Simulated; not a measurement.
# Cs2YCl6Na, a composed functional: a self-consistent calculation at fixed positions

Program: an electronic-structure code (development build), plane waves with its own PAW datasets. The cell is strained, with displaced atoms. It was generated, and needn't be a real material.

## Input

Lengths are in Å, energies in eV and positions fractional. Keys for the starting density, mixing and convergence are left out.

```yaml
crystal:
  lattice:
    - [0.007551, 5.52966, 5.509851]
    - [5.346193, 0.075733, 5.441669]
    - [5.465769, 5.581055, -0.043844]
  atoms:
    - { symbol: Cs, position: [0.268006, 0.251569, 0.245052] }
    - { symbol: Cs, position: [0.707777, 0.741996, 0.78575] }
    - { symbol: "Y", position: [0.993296, 0.00906, 0.001947] }
    - { symbol: Cl, position: [0.735803, 0.254056, 0.270946] }
    - { symbol: Cl, position: [0.253, 0.733916, 0.2114] }
    - { symbol: Cl, position: [0.23949, 0.773271, 0.758151] }
    - { symbol: Cl, position: [0.72476, 0.245141, 0.760923] }
    - { symbol: Cl, position: [0.254046, 0.257741, 0.764163] }
    - { symbol: Cl, position: [0.750667, 0.777919, 0.233808] }
    - { symbol: Na, position: [0.490615, 0.473626, 0.537238] }
kpoints:
  mp_grid: { grid: [2, 2, 2], shift: [0, 0, 0] }
magnetization:
  spin_polarized: false
scf:
  occupations: { method: fermi_dirac }
hamiltonian:
  pseudopotentials: { kind: paw }
  xc:
    exchange: pbe
    correlation: pbe
    exx: { coeff: 0.319, omega: 0.134 }
basis:
  ecutwfc: 420
```

## Result

The hybrid ran on the mesh above. Its free energy and density were then corrected to a 3×3×3 mesh, by adding the change that a PBE run showed between the two meshes.

- Free energy: -23197.1217 eV per cell, -2319.7122 eV per atom (its zero depends on the PAW datasets)
- Valence electrons: 80
- k-points at the start of the run: 8
- Spin: not polarised

Electrons near each atom are the smooth valence density's integral over a sphere (radii in Å: Cs 1.40, Y 1.40, Cl 1.28, Na 1.40). The spheres may overlap, only waves up to 11 Å⁻¹ are summed, and the values aren't ionic charges.

| Atom | Electrons |
|---|---|
| Cs 1 | 6.68 |
| Cs 2 | 6.68 |
| Y 3 | 8.67 |
| Cl 4 | 6.25 |
| Cl 5 | 6.27 |
| Cl 6 | 6.27 |
| Cl 7 | 6.26 |
| Cl 8 | 6.26 |
| Cl 9 | 6.26 |
| Na 10 | 8.34 |

Long-wave Fourier components of the smooth valence density, as its integral over the cell times exp(-iG·r), in electrons:

| h k l | d, Å | Re | Im |
|---|---|---|---|
| 0 0 1 | 6.402 | 5.15 | 1.82 |
| 1 1 1 | 6.332 | 2.91 | 0.15 |
| 1 0 0 | 6.321 | -3.29 | -0.36 |
| 0 1 0 | 6.216 | 1.34 | -2.02 |
| 1 0 1 | 5.516 | 15.4 | -3.01 |
| 1 1 0 | 5.497 | 15.5 | 3.50 |
| 0 1 1 | 5.400 | 15.1 | 2.44 |
| 1 1 2 | 3.905 | 13.8 | -4.98 |
| 2 1 1 | 3.903 | 13.4 | -0.56 |
| 1 0 -1 | 3.893 | 12.3 | 2.39 |
| 0 1 -1 | 3.884 | 12.7 | 5.03 |
| 1 -1 0 | 3.815 | 13.0 | -0.39 |
| 1 2 1 | 3.813 | 12.9 | 7.37 |
| 1 0 2 | 3.343 | -1.73 | 2.50 |

This state isn't known to be the ground state.
